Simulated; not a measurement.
# RhSn, a composed functional: a self-consistent calculation at fixed positions

Program: an electronic-structure code (development build), plane waves with its own PAW datasets. The cell is a known structure type with other elements put in, at an estimated volume. It was generated, and needn't be a real material.

## Input

Lengths are in Å, energies in eV and positions fractional. Keys for the starting density, mixing and convergence are left out.

```yaml
crystal:
  lattice:
    - [3.446729, 0.0, 0.0]
    - [0.0, 3.446729, 0.0]
    - [0.0, 0.0, 3.446729]
  atoms:
    - { symbol: Rh, position: [0.0, 0.0, 0.0] }
    - { symbol: Sn, position: [0.5, 0.5, 0.5] }
kpoints:
  mp_grid: { grid: [5, 5, 5], shift: [0.5, 0.5, 0.5] }
magnetization:
  spin_polarized: false
scf:
  occupations: { method: gaussian, width: 0.1759 }
  lower_state_search: "off"
hamiltonian:
  pseudopotentials: { kind: paw }
  xc: { exchange: { rpw86: 0.72, slater: 0.28 }, correlation: pbe }
basis:
  ecutwfc: 420
```

## Result

- Free energy: -12389.0099 eV per cell, -6194.5049 eV per atom (its zero depends on the PAW datasets)
- Energy extrapolated to zero smearing: -12388.9927 eV per cell
- Valence electrons: 31
- k-points at the start of the run: 10
- Spin: not polarised

Electrons near each atom are the smooth valence density's integral over a sphere (radii in Å: Rh 1.40, Sn 1.40). The spheres may overlap, only waves up to 11 Å⁻¹ are summed, and the values aren't ionic charges.

| Atom | Electrons |
|---|---|
| Rh 1 | 16.02 |
| Sn 2 | 12.13 |

Long-wave Fourier components of the smooth valence density, as the integral over the cell of the density times exp(-iG·r), in electrons:

| h k l | d, Å | Re | Im |
|---|---|---|---|
| 0 0 1 | 3.447 | 2.86 | 0.00 |
| 0 1 0 | 3.447 | 2.86 | 0.00 |
| 1 0 0 | 3.447 | 2.86 | 0.00 |
| 0 1 1 | 2.437 | 15.3 | 0.00 |
| 0 1 -1 | 2.437 | 15.3 | 0.00 |
| 1 0 1 | 2.437 | 15.3 | 0.00 |
| 1 0 -1 | 2.437 | 15.3 | 0.00 |
| 1 1 0 | 2.437 | 15.3 | 0.00 |
| 1 -1 0 | 2.437 | 15.3 | 0.00 |
| 1 1 1 | 1.990 | 1.43 | 0.00 |
| 1 1 -1 | 1.990 | 1.43 | 0.00 |
| 1 -1 1 | 1.990 | 1.43 | 0.00 |
| 1 -1 -1 | 1.990 | 1.43 | 0.00 |
| 0 0 2 | 1.723 | 9.39 | 0.00 |

This state isn't known to be the ground state.
